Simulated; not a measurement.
# Rh5Sm, PBE: a self-consistent calculation at fixed positions

Program: an electronic-structure code (development build), plane waves with its own PAW datasets. The cell is a known structure type with other elements put in, then strained and with its atoms displaced. It was generated, and needn't be a real material.

## Input

Lengths are in Å, energies in eV and positions fractional. Keys for the starting density, mixing and convergence are left out.

```yaml
crystal:
  lattice:
    - [5.251638, -0.021283, -0.015322]
    - [-2.644251, 4.508679, 0.027698]
    - [-0.012467, 0.018826, 4.233454]
  atoms:
    - { symbol: Rh, position: [0.436872, 0.954988, 0.448654], spin: 1.0 }
    - { symbol: Rh, position: [0.491008, 0.489653, 0.450168], spin: -1.0 }
    - { symbol: Rh, position: [0.959184, 0.461559, 0.471047], spin: 1.0 }
    - { symbol: Rh, position: [0.336624, 0.634239, 0.971119], spin: -1.0 }
    - { symbol: Rh, position: [0.677243, 0.394226, 0.964873], spin: 1.0 }
    - { symbol: Sm, position: [0.001081, 0.00523, 0.996406], spin: -5.0 }
kpoints:
  mp_grid: { grid: [4, 4, 4], shift: [0.0, 0.5, 0.5] }
magnetization:
  spin_polarized: true
scf:
  occupations: { method: methfessel_paxton, width: 0.0211 }
hamiltonian:
  pseudopotentials: { kind: paw }
  xc: pbe
basis:
  ecutwfc: 420
```

## Result

- Free energy: -40259.2750 eV per cell, -6709.8792 eV per atom (its zero depends on the PAW datasets)
- Energy extrapolated to zero smearing: -40259.2750 eV per cell
- Valence electrons: 101
- k-points at the start of the run: 32
- Spin: collinear
- Total spin moment of the cell: about -4.6 μB

Electrons near each atom are the smooth valence density's integral over a sphere (radii in Å: Rh 1.40, Sm 1.40). The spheres may overlap, only waves up to 11 Å⁻¹ are summed, and the values aren't ionic charges. The spin moments are the program's own, from other spheres that don't overlap.

| Atom | Electrons | Spin moment, μB |
|---|---|---|
| Rh 1 | 16.38 | 0.17 |
| Rh 2 | 16.65 | 0.15 |
| Rh 3 | 16.51 | 0.15 |
| Rh 4 | 16.52 | 0.23 |
| Rh 5 | 16.55 | 0.26 |
| Sm 6 | 13.78 | -5.30 |

Long-wave Fourier components of the smooth valence density, as its integral over the cell times exp(-iG·r), in electrons:

| h k l | d, Å | Re | Im |
|---|---|---|---|
| 1 -1 0 | 4.551 | -8.68 | -1.89 |
| 1 0 0 | 4.519 | -14.4 | -2.10 |
| 0 1 0 | 4.498 | -21.9 | 1.05 |
| 0 0 1 | 4.233 | -0.91 | -5.17 |
| 1 -1 -1 | 3.115 | 14.3 | 0.32 |
| 0 1 1 | 3.096 | 4.47 | 0.45 |
| 1 0 -1 | 3.090 | 9.67 | -0.59 |
| 1 0 1 | 3.089 | 6.67 | 4.95 |
| 1 -1 1 | 3.085 | 14.2 | 2.67 |
| 0 1 -1 | 3.069 | 3.86 | 2.55 |
| 2 -1 0 | 2.626 | 15.4 | 1.76 |
| 1 -2 0 | 2.613 | 13.6 | 2.79 |
| 1 1 0 | 2.595 | 18.6 | -11.9 |
| 2 -2 0 | 2.276 | 16.0 | 0.93 |

This state isn't known to be the ground state. An open f shell has many self-consistent states, and a run often ends in a higher one.
